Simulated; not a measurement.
# B4Ir4Eu2, PBE: a self-consistent calculation at fixed positions

Program: an electronic-structure code (development build), plane waves with its own PAW datasets. The cell is strained, with displaced atoms. It was generated, and needn't be a real material.

## Input

Lengths are in Å, energies in eV and positions fractional. Keys for the starting density, mixing and convergence are left out.

```yaml
crystal:
  lattice:
    - [-0.000833, 4.733339, 3.047279]
    - [0.000723, -4.734166, 3.048562]
    - [5.40927, -0.000475, -3.048018]
  atoms:
    - { symbol: B, position: [0.656574, 0.771521, 0.204667] }
    - { symbol: B, position: [0.026924, 0.440053, 0.240341] }
    - { symbol: B, position: [0.299754, 0.168127, 0.730376] }
    - { symbol: B, position: [0.942863, 0.556435, 0.777357] }
    - { symbol: Ir, position: [0.738688, 0.47262, 0.956969] }
    - { symbol: Ir, position: [0.006731, 0.772499, 0.517875] }
    - { symbol: Ir, position: [0.271917, 0.529436, 0.989541] }
    - { symbol: Ir, position: [0.009866, 0.272519, 0.513343] }
    - { symbol: Eu, position: [0.370742, 0.125999, 0.250287] }
    - { symbol: Eu, position: [0.620809, 0.855224, 0.724891] }
kpoints:
  mp_grid: { grid: [4, 4, 4], shift: [0.0, 0.0, 0.0] }
magnetization:
  spin_polarized: true
scf:
  occupations: { method: tetrahedron }
hamiltonian:
  pseudopotentials: { kind: paw }
  xc: pbe
basis:
  ecutwfc: 420
```

## Result

- Free energy: -65902.2524 eV per cell, -6590.2252 eV per atom (its zero depends on the PAW datasets)
- Valence electrons: 114
- k-points at the start of the run: 36
- Spin: collinear
- Total spin moment of the cell: about 13.8 μB

Electrons near each atom are the smooth valence density's integral over a sphere (radii in Å: B 1.15, Ir 1.40, Eu 1.40). The spheres may overlap, only waves up to 11 Å⁻¹ are summed, and the values aren't ionic charges. The spin moments are the program's own, from other spheres that don't overlap.

| Atom | Electrons | Spin moment, μB |
|---|---|---|
| B 1 | 3.18 | 0.00 |
| B 2 | 2.84 | 0.00 |
| B 3 | 3.29 | 0.00 |
| B 4 | 3.59 | 0.00 |
| Ir 5 | 16.54 | 0.01 |
| Ir 6 | 16.30 | 0.00 |
| Ir 7 | 16.53 | 0.00 |
| Ir 8 | 16.24 | -0.01 |
| Eu 9 | 14.78 | 6.66 |
| Eu 10 | 14.83 | 6.62 |

Long-wave Fourier components of the smooth valence density, as its integral over the cell times exp(-iG·r), in electrons:

| h k l | d, Å | Re | Im |
|---|---|---|---|
| 0 0 1 | 5.409 | -1.73 | 7.46 |
| 1 -1 0 | 4.734 | -0.46 | -0.42 |
| 0 1 0 | 4.633 | -12.0 | 1.43 |
| 0 1 -1 | 4.632 | -10.8 | 4.47 |
| 1 0 -1 | 4.632 | -9.63 | -1.75 |
| 1 0 0 | 4.631 | 7.98 | -1.69 |
| 1 -1 -1 | 3.563 | 12.6 | -1.49 |
| 1 -1 1 | 3.562 | -17.0 | -0.49 |
| 1 1 -1 | 3.048 | 4.41 | -0.74 |
| 0 1 1 | 2.950 | -32.9 | -3.92 |
| 1 0 -2 | 2.949 | 30.8 | -0.12 |
| 0 1 -2 | 2.949 | -32.3 | 8.59 |
| 1 0 1 | 2.949 | -34.0 | 1.94 |
| 1 -2 0 | 2.713 | 4.23 | -5.92 |

This state isn't known to be the ground state.
